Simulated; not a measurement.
# Lu2Mo4, PBEsol with spin-orbit coupling: a self-consistent calculation at fixed positions

Program: an electronic-structure code (development build), plane waves with its own PAW datasets. The cell is a known structure type with other elements put in, then strained and with its atoms displaced. It was generated, and needn't be a real material.

## Input

Lengths are in Å, energies in eV and positions fractional. Keys for the starting density, mixing and convergence are left out.

```yaml
crystal:
  lattice:
    - [0.079588, 3.879447, 3.910035]
    - [3.914607, -0.006115, 3.995738]
    - [3.976364, 4.026907, -0.067871]
  atoms:
    - { symbol: Lu, position: [0.998836, 0.992078, 0.004009] }
    - { symbol: Lu, position: [0.262547, 0.244498, 0.240347] }
    - { symbol: Mo, position: [0.617186, 0.618295, 0.637584] }
    - { symbol: Mo, position: [0.122974, 0.632411, 0.623293] }
    - { symbol: Mo, position: [0.622255, 0.622381, 0.136121] }
    - { symbol: Mo, position: [0.634726, 0.128761, 0.629828] }
kpoints:
  mp_grid: { grid: [4, 4, 4], shift: [0.0, 0.0, 0.0] }
magnetization:
  noncollinear: true
  spin_orbit: true
scf:
  occupations: { method: fermi_dirac }
hamiltonian:
  pseudopotentials: { kind: paw_fr }
  xc: pbesol
basis:
  ecutwfc: 420
```

## Result

- Free energy: -48850.1913 eV per cell, -8141.6985 eV per atom (its zero depends on the PAW datasets)
- Energy extrapolated to zero smearing: -48850.0956 eV per cell
- Valence electrons: 106
- k-points at the start of the run: 36
- Spin: spinor wavefunctions, with every site's spin moment under 0.01 μB

Electrons near each atom are the smooth valence density's integral over a sphere (radii in Å: Lu 1.40, Mo 1.40). The spheres may overlap, only waves up to 11 Å⁻¹ are summed, and the values aren't ionic charges.

| Atom | Electrons |
|---|---|
| Lu 1 | 22.89 |
| Lu 2 | 22.89 |
| Mo 3 | 12.63 |
| Mo 4 | 12.67 |
| Mo 5 | 12.61 |
| Mo 6 | 12.63 |

Long-wave Fourier components of the smooth valence density, as its integral over the cell times exp(-iG·r), in electrons:

| h k l | d, Å | Re | Im |
|---|---|---|---|
| 0 0 1 | 4.666 | 7.19 | -5.97 |
| 0 1 0 | 4.568 | 6.16 | -4.95 |
| 1 1 1 | 4.562 | 4.01 | 7.85 |
| 1 0 0 | 4.439 | 4.20 | -5.50 |
| 1 1 0 | 3.985 | 2.41 | 2.01 |
| 1 0 1 | 3.952 | -0.92 | 0.04 |
| 0 1 1 | 3.904 | 0.42 | -1.40 |
| 0 1 -1 | 2.862 | 33.3 | 0.60 |
| 1 1 2 | 2.829 | 33.1 | 1.48 |
| 1 2 1 | 2.796 | 32.9 | 2.13 |
| 1 0 -1 | 2.781 | 32.6 | -1.70 |
| 2 1 1 | 2.753 | 32.4 | -2.10 |
| 1 -1 0 | 2.728 | 32.3 | -2.62 |
| 1 0 2 | 2.431 | 24.1 | 20.9 |

This state isn't known to be the ground state.
